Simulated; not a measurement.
# F6Br2, a composed functional: a self-consistent calculation at fixed positions

Program: an electronic-structure code (development build), plane waves with its own PAW datasets. The cell is strained, with displaced atoms. It was generated, and needn't be a real material.

## Input

Lengths are in Å, energies in eV and positions fractional. Keys for the starting density, mixing and convergence are left out.

```yaml
crystal:
  lattice:
    - [2.550558, 3.418678, -0.036093]
    - [2.651782, -3.492327, 0.079468]
    - [-0.054057, 0.104788, -7.008897]
  atoms:
    - { symbol: F, position: [0.114276, 0.874901, 0.028737] }
    - { symbol: F, position: [0.870308, 0.116197, 0.522114] }
    - { symbol: F, position: [0.563076, 0.433362, 0.787172] }
    - { symbol: F, position: [0.429666, 0.534523, 0.281484] }
    - { symbol: F, position: [0.242507, 0.759189, 0.695752] }
    - { symbol: F, position: [0.754321, 0.24339, 0.191308] }
    - { symbol: Br, position: [0.336326, 0.655131, 0.927116] }
    - { symbol: Br, position: [0.65352, 0.346203, 0.436599] }
kpoints:
  mp_grid: { grid: [5, 4, 3], shift: [0.0, 0.5, 0.5] }
magnetization:
  spin_polarized: false
scf:
  occupations: { method: fermi_dirac, width: 0.0828 }
  lower_state_search: "off"
hamiltonian:
  pseudopotentials: { kind: paw }
  xc: { exchange: { b88: 0.46, pbe: 0.54 }, correlation: pbe }
basis:
  ecutwfc: 420
```

## Result

- Free energy: -10420.4216 eV per cell, -1302.5527 eV per atom (its zero depends on the PAW datasets)
- Energy extrapolated to zero smearing: -10420.4216 eV per cell
- Valence electrons: 56
- k-points at the start of the run: 30
- Spin: not polarised

Electrons near each atom are the smooth valence density's integral over a sphere (radii in Å: F 0.96, Br 1.40). The spheres may overlap, only waves up to 11 Å⁻¹ are summed, and the values aren't ionic charges.

| Atom | Electrons |
|---|---|
| F 1 | 6.79 |
| F 2 | 6.78 |
| F 3 | 6.73 |
| F 4 | 6.73 |
| F 5 | 6.68 |
| F 6 | 6.65 |
| Br 7 | 7.46 |
| Br 8 | 7.24 |

Long-wave Fourier components of the smooth valence density, as its integral over the cell times exp(-iG·r), in electrons:

| h k l | d, Å | Re | Im |
|---|---|---|---|
| 0 0 1 | 7.005 | 0.24 | 0.01 |
| 0 1 0 | 4.212 | -6.68 | -0.94 |
| 1 0 0 | 4.099 | -6.21 | 0.05 |
| 0 1 -1 | 3.661 | 8.11 | 7.97 |
| 0 1 1 | 3.561 | -8.60 | 8.28 |
| 1 0 1 | 3.548 | 7.54 | -8.11 |
| 1 0 -1 | 3.528 | -6.86 | -7.64 |
| 0 0 2 | 3.503 | -3.97 | -1.34 |
| 1 -1 0 | 3.453 | -4.75 | -0.95 |
| 1 -1 1 | 3.137 | 4.23 | -8.14 |
| 1 -1 -1 | 3.060 | -4.35 | -6.55 |
| 0 1 -2 | 2.736 | 13.4 | 9.18 |
| 1 0 2 | 2.671 | 13.7 | -7.08 |
| 1 0 -2 | 2.654 | 13.3 | 8.95 |

This state isn't known to be the ground state.
